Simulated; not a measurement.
# SnLi2Au, r2SCAN: a self-consistent calculation at fixed positions

Program: an electronic-structure code (development build), plane waves with its own PAW datasets. The cell is disordered. It was generated, and needn't be a real material.

## Input

Lengths are in Å, energies in eV and positions fractional. Keys for the starting density, mixing and convergence are left out.

```yaml
crystal:
  lattice:
    - [3.82955, 0.048858, 0.265072]
    - [-0.131101, 4.286537, -0.088744]
    - [0.068094, 0.008805, 4.26705]
  atoms:
    - { symbol: Sn, position: [0.043106, 0.170799, 0.783233] }
    - { symbol: Li, position: [0.64339, 0.088584, 0.311651] }
    - { symbol: Li, position: [0.148369, 0.709127, 0.17367] }
    - { symbol: Au, position: [0.563104, 0.594151, 0.664745] }
kpoints:
  mp_grid: { grid: [5, 4, 4], shift: [0.0, 0.0, 0.5] }
magnetization:
  spin_polarized: false
scf:
  occupations: { method: fermi_dirac }
  lower_state_search: "off"
hamiltonian:
  pseudopotentials: { kind: paw }
  xc: r2scan
basis:
  ecutwfc: 500
```

## Result

- Free energy: -19613.3904 eV per cell, -4903.3476 eV per atom (its zero depends on the PAW datasets)
- Energy extrapolated to zero smearing: -19613.3657 eV per cell
- Valence electrons: 39
- k-points at the start of the run: 40
- Spin: not polarised

Electrons near each atom are the smooth valence density's integral over a sphere (radii in Å: Sn 1.40, Li 1.40, Au 1.40). The spheres may overlap, only waves up to 11 Å⁻¹ are summed, and the values aren't ionic charges.

| Atom | Electrons |
|---|---|
| Sn 1 | 12.34 |
| Li 2 | 2.95 |
| Li 3 | 2.80 |
| Au 4 | 17.95 |

Long-wave Fourier components of the smooth valence density, as the integral over the cell of the density times exp(-iG·r), in electrons:

| h k l | d, Å | Re | Im |
|---|---|---|---|
| 0 1 0 | 4.288 | -6.00 | 0.08 |
| 0 0 1 | 4.252 | -5.25 | 18.8 |
| 1 0 0 | 3.825 | -3.53 | 2.76 |
| 0 1 -1 | 3.046 | 3.00 | 1.98 |
| 0 1 1 | 2.993 | 6.99 | -9.22 |
| 1 0 1 | 2.971 | 6.36 | -5.52 |
| 1 -1 0 | 2.880 | 13.2 | 7.79 |
| 1 1 0 | 2.829 | 8.84 | -13.6 |
| 1 0 -1 | 2.731 | 9.04 | -2.29 |
| 1 -1 1 | 2.472 | -10.2 | 15.0 |
| 1 1 1 | 2.413 | 13.7 | 7.66 |
| 1 -1 -1 | 2.305 | 2.28 | -14.6 |
| 1 1 -1 | 2.302 | -16.3 | -2.38 |
| 0 2 0 | 2.144 | -0.77 | -14.2 |

This state isn't known to be the ground state.
